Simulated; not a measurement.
# Cd2Ge2Li4S8, a composed functional: a self-consistent calculation at fixed positions

Program: an electronic-structure code (development build), plane waves with its own PAW datasets. The cell is a known structure type with other elements put in, at an estimated volume, with no exact symmetry. It was generated, and needn't be a real material.

## Input

Lengths are in Å, energies in eV and positions fractional. Keys for the starting density, mixing and convergence are left out.

```yaml
crystal:
  lattice:
    - [7.9856603, 0.18510868, 0.078252]
    - [0.16387322, 7.14184871, 0.10808055]
    - [0.06441073, 0.10049054, 6.06346194]
  atoms:
    - { symbol: Cd, position: [0.97099, 0.851324, 0.369584] }
    - { symbol: Cd, position: [0.505792, 0.135403, 0.870952] }
    - { symbol: Ge, position: [0.492749, 0.859573, 0.362989] }
    - { symbol: Ge, position: [0.006285, 0.164959, 0.877757] }
    - { symbol: Li, position: [0.763909, 0.661194, 0.884724] }
    - { symbol: Li, position: [0.765625, 0.326723, 0.362228] }
    - { symbol: Li, position: [0.235116, 0.685683, 0.879411] }
    - { symbol: Li, position: [0.2668, 0.331118, 0.400153] }
    - { symbol: S, position: [0.998183, 0.853672, 0.780832] }
    - { symbol: S, position: [0.503593, 0.155956, 0.292268] }
    - { symbol: S, position: [0.733727, 0.670115, 0.256783] }
    - { symbol: S, position: [0.75719, 0.319432, 0.748683] }
    - { symbol: S, position: [0.2727, 0.69234, 0.25536] }
    - { symbol: S, position: [0.225983, 0.344976, 0.747154] }
    - { symbol: S, position: [0.49294, 0.819104, 0.729513] }
    - { symbol: S, position: [0.008009, 0.204322, 0.212485] }
kpoints:
  mp_grid: { grid: [3, 3, 3], shift: [0.5, 0.5, 0.0] }
magnetization:
  spin_polarized: false
scf:
  occupations: { method: methfessel_paxton, width: 0.189 }
  lower_state_search: "off"
hamiltonian:
  pseudopotentials: { kind: paw }
  xc: { exchange: pbe, correlation: lyp }
basis:
  ecutwfc: 420
```

## Result

- Free energy: -33150.1235 eV per cell, -2071.8827 eV per atom (its zero depends on the PAW datasets)
- Energy extrapolated to zero smearing: -33150.1235 eV per cell
- Valence electrons: 128
- k-points at the start of the run: 14
- Spin: not polarised

Electrons near each atom are the smooth valence density's integral over a sphere (radii in Å: Cd 1.40, Ge 1.40, Li 1.40, S 1.32). The spheres may overlap, only waves up to 11 Å⁻¹ are summed, and the values aren't ionic charges.

| Atom | Electrons |
|---|---|
| Cd 1 | 18.72 |
| Cd 2 | 18.75 |
| Ge 3 | 13.24 |
| Ge 4 | 13.27 |
| Li 5 | 2.84 |
| Li 6 | 2.96 |
| Li 7 | 3.00 |
| Li 8 | 3.06 |
| S 9 | 5.39 |
| S 10 | 5.46 |
| S 11 | 5.37 |
| S 12 | 5.35 |
| S 13 | 5.32 |
| S 14 | 5.35 |
| S 15 | 5.42 |
| S 16 | 5.54 |

Long-wave Fourier components of the smooth valence density, as the integral over the cell of the density times exp(-iG·r), in electrons:

| h k l | d, Å | Re | Im |
|---|---|---|---|
| 1 0 0 | 7.978 | -0.10 | 2.69 |
| 0 1 0 | 7.133 | 32.9 | -0.17 |
| 0 0 1 | 6.060 | 0.67 | -0.61 |
| 1 1 0 | 5.442 | -4.54 | 5.84 |
| 1 -1 0 | 5.201 | -2.25 | -3.07 |
| 1 0 1 | 4.872 | -0.67 | -6.43 |
| 1 0 -1 | 4.782 | -4.96 | 3.91 |
| 0 1 1 | 4.691 | 28.0 | -25.3 |
| 0 1 -1 | 4.550 | -26.9 | -24.1 |
| 1 1 1 | 4.126 | -1.81 | -6.05 |
| 2 0 0 | 3.989 | 43.6 | 4.80 |
| 1 1 -1 | 3.977 | -1.89 | -0.59 |
| 1 -1 -1 | 3.967 | -4.91 | 6.62 |
| 1 -1 1 | 3.928 | -5.30 | -5.13 |

This state isn't known to be the ground state.
